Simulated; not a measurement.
# IGaO4Sr2Bi2, PBE: a self-consistent calculation at fixed positions

Program: an electronic-structure code (development build), plane waves with its own PAW datasets. The cell is a crystal's, with a point defect. It was generated, and needn't be a real material.

## Input

Lengths are in Å, energies in eV and positions fractional. Keys for the starting density, mixing and convergence are left out.

```yaml
crystal:
  lattice:
    - [5.555989, 0.023988, -0.099391]
    - [2.750351, -6.79936, 0.249233]
    - [0.097089, 0.253391, -5.573763]
  atoms:
    - { symbol: I, position: [0.762402, 0.532968, 0.760071] }
    - { symbol: Ga, position: [0.275106, 0.520668, 0.251626] }
    - { symbol: O, position: [0.190903, 0.994201, 0.019487] }
    - { symbol: O, position: [0.8063, 0.003016, 0.526084] }
    - { symbol: O, position: [0.755214, 0.006066, 0.014416] }
    - { symbol: O, position: [0.308559, 0.99036, 0.497967] }
    - { symbol: Sr, position: [0.418708, 0.203377, 0.744975] }
    - { symbol: Sr, position: [0.577471, 0.810423, 0.245862] }
    - { symbol: Bi, position: [0.060755, 0.813816, 0.753734] }
    - { symbol: Bi, position: [0.904927, 0.1533, 0.223144] }
kpoints:
  mp_grid: { grid: [4, 3, 3], shift: [0.0, 0.0, 0.0] }
magnetization:
  spin_polarized: false
scf:
  occupations: { method: tetrahedron }
  lower_state_search: "off"
hamiltonian:
  pseudopotentials: { kind: paw }
  xc: pbe
total_charge: 1
basis:
  ecutwfc: 420
```

## Result

- Free energy: -45457.5022 eV per cell, -4545.7502 eV per atom (its zero depends on the PAW datasets)
- Valence electrons: 103
- k-points at the start of the run: 19
- Spin: not polarised

Electrons near each atom are the smooth valence density's integral over a sphere (radii in Å: I 1.40, Ga 1.40, O 0.95, Sr 1.40, Bi 1.40). The spheres may overlap, only waves up to 11 Å⁻¹ are summed, and the values aren't ionic charges.

| Atom | Electrons |
|---|---|
| I 1 | 15.10 |
| Ga 2 | 11.56 |
| O 3 | 5.79 |
| O 4 | 5.67 |
| O 5 | 5.80 |
| O 6 | 5.65 |
| Sr 7 | 8.14 |
| Sr 8 | 8.38 |
| Bi 9 | 12.76 |
| Bi 10 | 13.28 |

Long-wave Fourier components of the smooth valence density, as its integral over the cell times exp(-iG·r), in electrons:

| h k l | d, Å | Re | Im |
|---|---|---|---|
| 0 1 0 | 6.791 | 14.4 | 5.95 |
| 0 0 1 | 5.555 | 2.90 | 2.80 |
| 1 0 0 | 5.151 | 8.80 | 5.34 |
| 1 1 0 | 5.129 | 10.2 | 1.78 |
| 0 1 -1 | 4.500 | 7.55 | 4.17 |
| 0 1 1 | 4.123 | -6.71 | -5.55 |
| 1 0 1 | 3.908 | -4.41 | 6.19 |
| 1 1 -1 | 3.771 | 1.44 | 7.21 |
| 1 1 1 | 3.766 | 5.45 | -8.74 |
| 1 0 -1 | 3.659 | 11.8 | -1.44 |
| 1 -1 0 | 3.519 | 4.64 | -1.06 |
| 1 2 0 | 3.499 | 7.51 | 0.47 |
| 0 2 0 | 3.395 | 21.3 | -7.81 |
| 1 -1 1 | 3.104 | 46.4 | 2.61 |

This state isn't known to be the ground state.
